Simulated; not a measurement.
# NaO2, PBEsol: a self-consistent calculation at fixed positions

Program: an electronic-structure code (development build), plane waves with its own PAW datasets. The cell is a known structure type with other elements put in, then strained and with its atoms displaced. It was generated, and needn't be a real material.

## Input

Lengths are in Å, energies in eV and positions fractional. Keys for the starting density, mixing and convergence are left out.

```yaml
crystal:
  lattice:
    - [0.010313, 3.748282, -0.016165]
    - [3.776567, 0.010313, -0.015439]
    - [1.906113, 1.892566, -3.0898]
  atoms:
    - { symbol: Na, position: [0.994927, 0.006495, 0.008628] }
    - { symbol: O, position: [0.415173, 0.414326, 0.175857] }
    - { symbol: O, position: [0.590297, 0.592107, 0.839665] }
kpoints:
  mp_grid: { grid: [6, 6, 6], shift: [0.5, 0.5, 0.5] }
magnetization:
  spin_polarized: false
scf:
  occupations: { method: gaussian, width: 0.1346 }
  lower_state_search: "off"
hamiltonian:
  pseudopotentials: { kind: paw }
  xc: pbesol
basis:
  ecutwfc: 420
```

## Result

- Free energy: -2590.6889 eV per cell, -863.5630 eV per atom (its zero depends on the PAW datasets)
- Energy extrapolated to zero smearing: -2590.6729 eV per cell
- Valence electrons: 21
- k-points at the start of the run: 108
- Spin: not polarised

Electrons near each atom are the smooth valence density's integral over a sphere (radii in Å: Na 1.40, O 0.95). The spheres may overlap, only waves up to 11 Å⁻¹ are summed, and the values aren't ionic charges.

| Atom | Electrons |
|---|---|
| Na 1 | 8.15 |
| O 2 | 6.78 |
| O 3 | 6.78 |

Long-wave Fourier components of the smooth valence density, as the integral over the cell of the density times exp(-iG·r), in electrons:

| h k l | d, Å | Re | Im |
|---|---|---|---|
| 0 1 1 | 3.230 | -1.14 | -0.10 |
| 1 0 1 | 3.212 | -1.06 | 0.37 |
| 0 1 0 | 3.206 | -0.82 | -0.12 |
| 1 0 0 | 3.188 | -0.85 | 0.35 |
| 0 0 1 | 3.074 | 10.5 | -0.55 |
| 1 1 1 | 2.667 | 14.2 | -1.08 |
| 1 -1 0 | 2.653 | 14.2 | 0.48 |
| 1 1 2 | 2.027 | 8.46 | -1.05 |
| 1 -1 1 | 2.009 | 8.12 | -0.03 |
| 1 -1 -1 | 2.008 | 8.18 | 0.83 |
| 1 1 0 | 2.003 | 7.86 | -0.14 |
| 0 2 1 | 1.888 | 10.4 | -1.17 |
| 2 0 1 | 1.874 | 10.4 | -0.39 |
| 0 1 2 | 1.807 | 5.09 | -0.76 |

This state isn't known to be the ground state.
